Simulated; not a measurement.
# Rb4Pt4Te4, LDA with spin-orbit coupling: a self-consistent calculation at fixed positions

Program: an electronic-structure code (development build), plane waves with its own PAW datasets. The cell is a known structure type with other elements put in, at an estimated volume. It was generated, and needn't be a real material.

## Input

Lengths are in Å, energies in eV and positions fractional. Keys for the starting density, mixing and convergence are left out.

```yaml
crystal:
  lattice:
    - [6.504119, 0.0, 0.0]
    - [0.0, 4.401934, 0.0]
    - [0.0, 0.0, 13.453764]
  atoms:
    - { symbol: Rb, position: [0.37413, 0.25, 0.65349] }
    - { symbol: Rb, position: [0.12587, 0.75, 0.15349] }
    - { symbol: Rb, position: [0.87413, 0.25, 0.84651] }
    - { symbol: Rb, position: [0.62587, 0.75, 0.34651] }
    - { symbol: Pt, position: [0.92535, 0.25, 0.53337] }
    - { symbol: Pt, position: [0.57465, 0.75, 0.03337] }
    - { symbol: Pt, position: [0.42535, 0.25, 0.96663] }
    - { symbol: Pt, position: [0.07465, 0.75, 0.46663] }
    - { symbol: Te, position: [0.17383, 0.25, 0.3779] }
    - { symbol: Te, position: [0.32617, 0.75, 0.8779] }
    - { symbol: Te, position: [0.67383, 0.25, 0.1221] }
    - { symbol: Te, position: [0.82617, 0.75, 0.6221] }
kpoints:
  mp_grid: { grid: [3, 4, 2], shift: [0.5, 0.5, 0.0] }
magnetization:
  noncollinear: true
  spin_orbit: true
scf:
  occupations: { method: fermi_dirac }
hamiltonian:
  pseudopotentials: { kind: paw_fr }
  xc: lda
basis:
  ecutwfc: 420
```

## Result

- Free energy: -89123.2013 eV per cell, -7426.9334 eV per atom (its zero depends on the PAW datasets)
- Energy extrapolated to zero smearing: -89123.0503 eV per cell
- Valence electrons: 172
- k-points at the start of the run: 8
- Spin: spinor wavefunctions, with every site's spin moment under 0.01 μB

Electrons near each atom are the smooth valence density's integral over a sphere (radii in Å: Rb 1.40, Pt 1.40, Te 1.40). The spheres may overlap, only waves up to 11 Å⁻¹ are summed, and the values aren't ionic charges.

| Atom | Electrons |
|---|---|
| Rb 1 | 7.45 |
| Rb 2 | 7.45 |
| Rb 3 | 7.45 |
| Rb 4 | 7.45 |
| Pt 5 | 17.22 |
| Pt 6 | 17.22 |
| Pt 7 | 17.22 |
| Pt 8 | 17.22 |
| Te 9 | 14.28 |
| Te 10 | 14.28 |
| Te 11 | 14.28 |
| Te 12 | 14.28 |

Long-wave Fourier components of the smooth valence density, as its integral over the cell times exp(-iG·r), in electrons:

| h k l | d, Å | Re | Im |
|---|---|---|---|
| 0 0 2 | 6.727 | 50.9 | 0.00 |
| 1 0 1 | 5.856 | -61.4 | 0.00 |
| 1 0 -1 | 5.856 | -61.4 | 0.00 |
| 1 0 2 | 4.676 | 38.5 | 0.00 |
| 1 0 -2 | 4.676 | -38.5 | 0.00 |
| 0 1 1 | 4.184 | -2.67 | 0.00 |
| 0 1 -1 | 4.184 | 2.67 | 0.00 |
| 1 0 3 | 3.692 | -37.2 | 0.00 |
| 1 0 -3 | 3.692 | -37.2 | 0.00 |
| 1 1 1 | 3.519 | 13.4 | 0.00 |
| 1 1 -1 | 3.519 | 13.4 | 0.00 |
| 1 -1 1 | 3.519 | -13.4 | 0.00 |
| 1 -1 -1 | 3.519 | -13.4 | 0.00 |
| 0 0 4 | 3.363 | -23.5 | 0.00 |

This state isn't known to be the ground state.
